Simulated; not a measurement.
# F6CoNb, a composed functional: a self-consistent calculation at fixed positions

Program: an electronic-structure code (development build), plane waves with its own PAW datasets. The cell is disordered. It was generated, and needn't be a real material.

## Input

Lengths are in Å, energies in eV and positions fractional. Keys for the starting density, mixing and convergence are left out.

```yaml
crystal:
  lattice:
    - [5.623463, -0.319083, -0.700342]
    - [-0.943389, 4.332668, 0.384364]
    - [-0.288408, -0.484751, 5.046906]
  atoms:
    - { symbol: F, position: [0.481774, 0.254007, 0.244842] }
    - { symbol: F, position: [0.904474, 0.971253, 0.969244] }
    - { symbol: F, position: [0.84939, 0.51348, 0.893884] }
    - { symbol: F, position: [0.224047, 0.638966, 0.949486] }
    - { symbol: F, position: [0.792384, 0.609359, 0.261046] }
    - { symbol: F, position: [0.570391, 0.876619, 0.128412] }
    - { symbol: Co, position: [0.514594, 0.857203, 0.623063] }
    - { symbol: Nb, position: [0.066566, 0.20723, 0.496216] }
kpoints:
  mp_grid: { grid: [4, 4, 4], shift: [0.0, 0.5, 0.5] }
magnetization:
  spin_polarized: false
scf:
  occupations: { method: gaussian, width: 0.016 }
  lower_state_search: "off"
hamiltonian:
  pseudopotentials: { kind: paw }
  xc:
    exchange: { pbe: { weight: 1.0, kappa: 0.657, mu: 0.279 } }
    correlation: lda
basis:
  ecutwfc: 420
```

## Result

- Free energy: -14717.8001 eV per cell, -1839.7250 eV per atom (its zero depends on the PAW datasets)
- Energy extrapolated to zero smearing: -14717.7984 eV per cell
- Valence electrons: 72
- k-points at the start of the run: 32
- Spin: not polarised

Electrons near each atom are the smooth valence density's integral over a sphere (radii in Å: F 0.96, Co 1.39, Nb 1.40). The spheres may overlap, only waves up to 11 Å⁻¹ are summed, and the values aren't ionic charges.

| Atom | Electrons |
|---|---|
| F 1 | 6.52 |
| F 2 | 6.54 |
| F 3 | 6.49 |
| F 4 | 6.50 |
| F 5 | 6.52 |
| F 6 | 6.51 |
| Co 7 | 15.63 |
| Nb 8 | 10.46 |

Long-wave Fourier components of the smooth valence density, as its integral over the cell times exp(-iG·r), in electrons:

| h k l | d, Å | Re | Im |
|---|---|---|---|
| 1 0 0 | 5.368 | -6.39 | 8.19 |
| 0 0 1 | 4.996 | 1.57 | -0.13 |
| 0 1 0 | 4.274 | 6.55 | 11.1 |
| 1 0 -1 | 4.035 | 2.73 | 3.34 |
| 1 -1 0 | 3.918 | -3.97 | 12.3 |
| 1 0 1 | 3.369 | 10.9 | 6.81 |
| 0 1 -1 | 3.323 | 1.37 | 3.77 |
| 1 -1 -1 | 3.226 | 9.95 | 0.96 |
| 0 1 1 | 3.178 | -15.1 | 10.7 |
| 1 1 0 | 2.965 | -15.6 | -11.1 |
| 1 -1 1 | 2.958 | -14.6 | -16.3 |
| 1 1 -1 | 2.710 | 0.60 | 13.2 |
| 2 0 0 | 2.684 | 14.6 | 1.44 |
| 2 -1 0 | 2.627 | 20.2 | -2.77 |

This state isn't known to be the ground state.
